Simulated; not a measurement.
# CeSi2Cr2C, PBE +U: a self-consistent calculation at fixed positions

Program: an electronic-structure code (development build), plane waves with its own PAW datasets. The cell is strained, with displaced atoms. It was generated, and needn't be a real material.

## Input

Lengths are in Å, energies in eV and positions fractional. Keys for the starting density, mixing and convergence are left out.

```yaml
crystal:
  lattice:
    - [3.867116, -0.027152, -0.058658]
    - [-0.027152, 4.091651, 0.109752]
    - [-0.077261, 0.144558, 5.230452]
  atoms:
    - { symbol: Ce, position: [0.066745, 0.030948, 0.976046], spin: 1.0 }
    - { symbol: Si, position: [0.516784, 0.518104, 0.20157] }
    - { symbol: Si, position: [0.539532, 0.5159, 0.77213] }
    - { symbol: Cr, position: [0.942959, 0.439951, 0.554376], spin: 3.0 }
    - { symbol: Cr, position: [0.449032, 0.988782, 0.552544], spin: 3.0 }
    - { symbol: C, position: [0.970964, 0.030243, 0.495142] }
kpoints:
  mp_grid: { grid: [5, 5, 4], shift: [0.0, 0.0, 0.0] }
magnetization:
  spin_polarized: true
scf:
  occupations: { method: fermi_dirac }
hamiltonian:
  pseudopotentials: { kind: paw }
  xc: pbe
  hubbard:
    projectors: all-electron-ortho-atomic
    sites: [{ species: Cr, l: d, u: 5.81, j: 0.94 }]
basis:
  ecutwfc: 420
```

## Result

- Free energy: -14843.7920 eV per cell, -2473.9653 eV per atom (its zero depends on the PAW datasets)
- Energy extrapolated to zero smearing: -14843.7186 eV per cell
- Valence electrons: 52
- k-points at the start of the run: 51
- Spin: collinear
- Total spin moment of the cell: about 3.0 μB

Electrons near each atom are the smooth valence density's integral over a sphere (radii in Å: Ce 1.40, Si 1.40, Cr 1.40, C 1.06). The spheres may overlap, only waves up to 11 Å⁻¹ are summed, and the values aren't ionic charges. The spin moments are the program's own, from other spheres that don't overlap.

| Atom | Electrons | Spin moment, μB |
|---|---|---|
| Ce 1 | 9.59 | 0.14 |
| Si 2 | 3.57 | -0.07 |
| Si 3 | 4.45 | -0.06 |
| Cr 4 | 14.57 | 0.09 |
| Cr 5 | 14.21 | 2.35 |
| C 6 | 4.14 | -0.18 |

Long-wave Fourier components of the smooth valence density, as its integral over the cell times exp(-iG·r), in electrons:

| h k l | d, Å | Re | Im |
|---|---|---|---|
| 0 0 1 | 5.223 | -16.6 | 9.30 |
| 0 1 0 | 4.087 | 6.42 | -4.83 |
| 1 0 0 | 3.866 | 5.05 | -1.06 |
| 0 1 1 | 3.307 | 2.47 | 3.09 |
| 1 0 -1 | 3.152 | 1.60 | -3.38 |
| 0 1 -1 | 3.137 | -0.07 | 1.70 |
| 1 0 1 | 3.064 | 1.40 | -2.05 |
| 1 -1 0 | 2.826 | -9.95 | -2.28 |
| 1 1 0 | 2.791 | -7.78 | -12.4 |
| 0 0 2 | 2.611 | 17.3 | -9.78 |
| 1 -1 -1 | 2.549 | 16.3 | 5.34 |
| 1 1 1 | 2.478 | 16.9 | 2.33 |
| 1 1 -1 | 2.446 | 10.2 | 10.5 |
| 1 -1 1 | 2.426 | 17.0 | -4.34 |

This state isn't known to be the ground state. An open f shell has many self-consistent states, and a run often ends in a higher one.
